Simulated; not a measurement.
# CoO2H, a composed functional: a self-consistent calculation at fixed positions

Program: an electronic-structure code (development build), plane waves with its own PAW datasets. The cell matches entry 9009884 of the Crystallography Open Database, at 0.965 times its volume per atom.

## Input

Lengths are in Å, energies in eV and positions fractional. Keys for the starting density, mixing and convergence are left out.

```yaml
crystal:
  lattice:
    - [1.40841876, 0.81314817, 4.33080616]
    - [-1.40841876, 0.81314817, 4.33080616]
    - [0.0, -1.62630622, 4.33080616]
  atoms:
    - { symbol: Co, position: [0.0, 0.0, 0.0], spin: 3.0 }
    - { symbol: O, position: [0.4051, 0.4051, 0.4051] }
    - { symbol: O, position: [0.5949, 0.5949, 0.5949] }
    - { symbol: H, position: [0.5, 0.5, 0.5] }
kpoints:
  mp_grid: { grid: [5, 5, 5], shift: [0, 0, 0] }
magnetization:
  spin_polarized: true
scf:
  occupations: { method: fermi_dirac }
hamiltonian:
  pseudopotentials: { kind: paw }
  xc:
    exchange: pbe
    correlation: pbe
    exx: { coeff: 0.184, omega: 0.16 }
basis:
  ecutwfc: 420
```

## Result

The hybrid ran on the mesh above. Its free energy and density were then corrected to a 7×7×7 mesh, by adding the change that a PBE run showed between the two meshes.

- Free energy: -6274.7569 eV per cell, -1568.6892 eV per atom (its zero depends on the PAW datasets)
- Valence electrons: 30
- k-points at the start of the run: 19
- Spin: collinear, with every site's spin moment under 0.01 μB

Electrons near each atom are the smooth valence density's integral over a sphere (radii in Å: Co 1.39, O 0.95, H 0.66). The spheres may overlap, only waves up to 11 Å⁻¹ are summed, and the values aren't ionic charges.

| Atom | Electrons |
|---|---|
| Co 1 | 18.30 |
| O 2 | 5.87 |
| O 3 | 5.87 |
| H 4 | 0.77 |

Long-wave Fourier components of the smooth valence density, as its integral over the cell times exp(-iG·r), in electrons:

| h k l | d, Å | Re | Im |
|---|---|---|---|
| 1 1 1 | 4.331 | 15.9 | 0.00 |
| 0 0 1 | 2.398 | 4.37 | 0.00 |
| 0 1 0 | 2.398 | 4.37 | 0.00 |
| 1 0 0 | 2.398 | 4.37 | 0.00 |
| 1 1 0 | 2.284 | 13.6 | 0.00 |
| 0 1 1 | 2.284 | 13.6 | 0.00 |
| 1 0 1 | 2.284 | 13.6 | 0.00 |
| 2 2 2 | 2.165 | 4.41 | 0.00 |
| 1 1 2 | 1.951 | 5.41 | 0.00 |
| 1 2 1 | 1.951 | 5.41 | 0.00 |
| 2 1 1 | 1.951 | 5.41 | 0.00 |
| 2 2 1 | 1.778 | 13.3 | 0.00 |
| 1 2 2 | 1.778 | 13.3 | 0.00 |
| 2 1 2 | 1.778 | 13.3 | 0.00 |

This state isn't known to be the ground state.
